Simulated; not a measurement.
# Nb2Li2O6, revPBE +U: a self-consistent calculation at fixed positions

Program: an electronic-structure code (development build), plane waves with its own PAW datasets. The cell is a crystal's, with a point defect. It was generated, and needn't be a real material.

## Input

Lengths are in Å, energies in eV and positions fractional. Keys for the starting density, mixing and convergence are left out.

```yaml
crystal:
  lattice:
    - [5.19492, -0.027127, -0.001702]
    - [-2.620953, 4.400474, 0.02417]
    - [-2.606818, 1.500031, 4.657211]
  atoms:
    - { symbol: Nb, position: [0.037433, 0.047362, 0.983851] }
    - { symbol: Li, position: [0.482915, 0.497081, 0.484261] }
    - { symbol: O, position: [0.11175, 0.299232, 0.192301] }
    - { symbol: O, position: [0.715649, 0.631161, 0.184009] }
    - { symbol: O, position: [0.363024, 0.872331, 0.17913] }
    - { symbol: O, position: [0.209056, 0.381685, 0.708055] }
    - { symbol: O, position: [0.882881, 0.777093, 0.740914] }
    - { symbol: O, position: [0.594667, 0.135695, 0.70164] }
    - { symbol: Nb, position: [0.298848, 0.729229, 0.852991] }
    - { symbol: Li, position: [0.756628, 0.224386, 0.314892] }
kpoints:
  mp_grid: { grid: [4, 4, 4], shift: [0.0, 0.0, 0.0] }
magnetization:
  spin_polarized: false
scf:
  occupations: { method: fermi_dirac, width: 0.0727 }
  lower_state_search: "off"
hamiltonian:
  pseudopotentials: { kind: paw }
  xc: revpbe
  hubbard:
    projectors: all-electron-ortho-atomic
    sites: [{ species: Nb, l: d, u_eff: 1.29 }]
total_charge: 1
basis:
  ecutwfc: 420
```

## Result

- Free energy: -12950.4084 eV per cell, -1295.0408 eV per atom (its zero depends on the PAW datasets)
- Energy extrapolated to zero smearing: -12950.3444 eV per cell
- Valence electrons: 67
- k-points at the start of the run: 36
- Spin: not polarised

Electrons near each atom are the smooth valence density's integral over a sphere (radii in Å: Nb 1.40, Li 1.40, O 0.95). The spheres may overlap, only waves up to 11 Å⁻¹ are summed, and the values aren't ionic charges.

| Atom | Electrons |
|---|---|
| Nb 1 | 12.28 |
| Li 2 | 3.73 |
| O 3 | 5.69 |
| O 4 | 5.58 |
| O 5 | 5.72 |
| O 6 | 5.80 |
| O 7 | 5.64 |
| O 8 | 5.68 |
| Nb 9 | 11.53 |
| Li 10 | 3.14 |

Eigenvalues of the Hubbard occupation matrices (for one spin):

- Nb 1 4d: 0.27 0.28 0.29 0.35 0.36
- Nb 9 4d: 0.24 0.27 0.29 0.34 0.36

Long-wave Fourier components of the smooth valence density, as its integral over the cell times exp(-iG·r), in electrons:

| h k l | d, Å | Re | Im |
|---|---|---|---|
| 0 0 1 | 4.648 | 14.8 | 6.87 |
| 1 -1 -1 | 4.282 | 4.24 | 5.66 |
| 1 0 0 | 4.245 | 4.09 | -9.29 |
| 0 1 0 | 4.172 | 4.30 | 4.05 |
| 1 -1 0 | 3.765 | 3.51 | 6.44 |
| 1 0 -1 | 3.743 | 3.83 | -8.02 |
| 0 1 1 | 3.731 | 4.67 | 8.09 |
| 1 -1 -2 | 2.762 | 8.72 | 2.99 |
| 1 0 1 | 2.751 | 10.2 | -5.57 |
| 0 1 -1 | 2.715 | 9.12 | 3.68 |
| 2 -1 -1 | 2.597 | 4.82 | -2.22 |
| 1 -2 -1 | 2.560 | 1.63 | 1.71 |
| 1 1 0 | 2.537 | 2.15 | -3.17 |
| 0 1 2 | 2.365 | -0.30 | -1.01 |

This state isn't known to be the ground state.
